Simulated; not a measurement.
# Se4Ir2Fe2, PBE: a self-consistent calculation at fixed positions

Program: an electronic-structure code (development build), plane waves with its own PAW datasets. The cell is a known structure type with other elements put in, then strained and with its atoms displaced. It was generated, and needn't be a real material.

## Input

Lengths are in Å, energies in eV and positions fractional. Keys for the starting density, mixing and convergence are left out.

```yaml
crystal:
  lattice:
    - [0.019753, 5.126762, -0.072828]
    - [5.423537, -2.541842, -0.023827]
    - [3.10924, 0.095232, -6.142232]
  atoms:
    - { symbol: Se, position: [0.548815, 0.089284, 0.697503] }
    - { symbol: Se, position: [0.474594, 0.944181, 0.263898] }
    - { symbol: Ir, position: [0.190433, 0.369916, 0.360418] }
    - { symbol: Ir, position: [0.825581, 0.655416, 0.627207] }
    - { symbol: Fe, position: [0.242695, 0.016246, 0.979587] }
    - { symbol: Fe, position: [0.760367, 0.006988, 0.993577] }
    - { symbol: Se, position: [0.179271, 0.354624, 0.904764] }
    - { symbol: Se, position: [0.84814, 0.660758, 0.092606] }
kpoints:
  mp_grid: { grid: [4, 4, 3], shift: [0.0, 0.5, 0.5] }
magnetization:
  spin_polarized: false
scf:
  occupations: { method: fermi_dirac }
  lower_state_search: "off"
hamiltonian:
  pseudopotentials: { kind: paw }
  xc: pbe
basis:
  ecutwfc: 420
```

## Result

- Free energy: -54700.1770 eV per cell, -6837.5221 eV per atom (its zero depends on the PAW datasets)
- Energy extrapolated to zero smearing: -54700.0240 eV per cell
- Valence electrons: 130
- k-points at the start of the run: 24
- Spin: not polarised

Electrons near each atom are the smooth valence density's integral over a sphere (radii in Å: Se 1.40, Ir 1.40, Fe 1.40). The spheres may overlap, only waves up to 11 Å⁻¹ are summed, and the values aren't ionic charges.

| Atom | Electrons |
|---|---|
| Se 1 | 15.00 |
| Se 2 | 15.09 |
| Ir 3 | 15.38 |
| Ir 4 | 15.37 |
| Fe 5 | 16.90 |
| Fe 6 | 16.72 |
| Se 7 | 15.38 |
| Se 8 | 15.34 |

Long-wave Fourier components of the smooth valence density, as its integral over the cell times exp(-iG·r), in electrons:

| h k l | d, Å | Re | Im |
|---|---|---|---|
| 0 0 1 | 6.106 | 27.2 | 1.16 |
| 0 1 1 | 5.096 | 29.7 | 0.61 |
| 0 1 0 | 4.820 | 19.3 | -2.46 |
| 1 -1 0 | 4.536 | -0.33 | -0.72 |
| 1 0 0 | 4.515 | 0.13 | 0.16 |
| 1 0 1 | 4.137 | 0.83 | -1.35 |
| 1 -1 -1 | 4.032 | -1.85 | -0.75 |
| 0 1 2 | 3.378 | 32.4 | -1.30 |
| 1 -1 1 | 3.346 | 16.9 | 2.57 |
| 1 0 -1 | 3.273 | 17.2 | -2.56 |
| 0 1 -1 | 3.143 | 9.72 | -1.86 |
| 0 0 2 | 3.053 | 9.59 | -0.97 |
| 1 1 1 | 2.967 | -10.5 | 1.43 |
| 1 -2 -1 | 2.939 | -12.0 | 0.97 |

This state isn't known to be the ground state.
